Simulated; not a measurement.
# In2Er2, PBE +U: a self-consistent calculation at fixed positions

Program: an electronic-structure code (development build), plane waves with its own PAW datasets. The cell matches entry 2310306 of the Crystallography Open Database, at 1.044 times its volume per atom.

## Input

Lengths are in Å, energies in eV and positions fractional. Keys for the starting density, mixing and convergence are left out.

```yaml
crystal:
  lattice:
    - [3.7997906, 0.0, 0.0]
    - [0.0, 3.7997906, 0.0]
    - [0.0, 0.0, 7.59958121]
  atoms:
    - { symbol: In, position: [0.5, 0.5, 0.25] }
    - { symbol: In, position: [0.5, 0.5, 0.75] }
    - { symbol: Er, position: [0.0, 0.0, 0.0] }
    - { symbol: Er, position: [0.0, 0.0, 0.5] }
kpoints:
  mp_grid: { grid: [5, 5, 3], shift: [0.5, 0.5, 0.5] }
magnetization:
  spin_polarized: true
scf:
  occupations: { method: fermi_dirac }
hamiltonian:
  pseudopotentials: { kind: paw }
  xc: pbe
  hubbard:
    projectors: all-electron-ortho-atomic
    sites: [{ species: Er, l: f, u_eff: 2.49 }]
basis:
  ecutwfc: 420
```

## Result

- Free energy: -35371.4710 eV per cell, -8842.8678 eV per atom (its zero depends on the PAW datasets)
- Energy extrapolated to zero smearing: -35371.3747 eV per cell
- Valence electrons: 70
- k-points at the start of the run: 38 (the crystal's symmetry wasn't imposed)
- Spin: collinear
- Total spin moment of the cell: about 5.0 μB

Electrons near each atom are the smooth valence density's integral over a sphere (radii in Å: In 1.40, Er 1.40). The spheres may overlap, only waves up to 11 Å⁻¹ are summed, and the values aren't ionic charges. The spin moments are the program's own, from other spheres that don't overlap.

| Atom | Electrons | Spin moment, μB |
|---|---|---|
| In 1 | 11.51 | 0.00 |
| In 2 | 11.51 | 0.00 |
| Er 3 | 19.90 | 2.48 |
| Er 4 | 19.90 | 2.48 |

Long-wave Fourier components of the smooth valence density, as its integral over the cell times exp(-iG·r), in electrons:

| h k l | d, Å | Re | Im |
|---|---|---|---|
| 0 0 2 | 3.800 | 14.9 | 0.00 |
| 0 1 0 | 3.800 | 14.8 | 0.00 |
| 1 0 0 | 3.800 | 14.8 | 0.00 |
| 0 1 2 | 2.687 | 40.4 | 0.00 |
| 0 1 -2 | 2.687 | 40.4 | 0.00 |
| 1 0 2 | 2.687 | 40.4 | 0.00 |
| 1 0 -2 | 2.687 | 40.4 | 0.00 |
| 1 1 0 | 2.687 | 40.4 | 0.00 |
| 1 -1 0 | 2.687 | 40.4 | 0.00 |
| 1 1 2 | 2.194 | 12.2 | 0.00 |
| 1 1 -2 | 2.194 | 12.2 | 0.00 |
| 1 -1 2 | 2.194 | 12.2 | 0.00 |
| 1 -1 -2 | 2.194 | 12.2 | 0.00 |
| 0 0 4 | 1.900 | 28.2 | 0.00 |

This state isn't known to be the ground state. An open f shell has many self-consistent states, and a run often ends in a higher one.
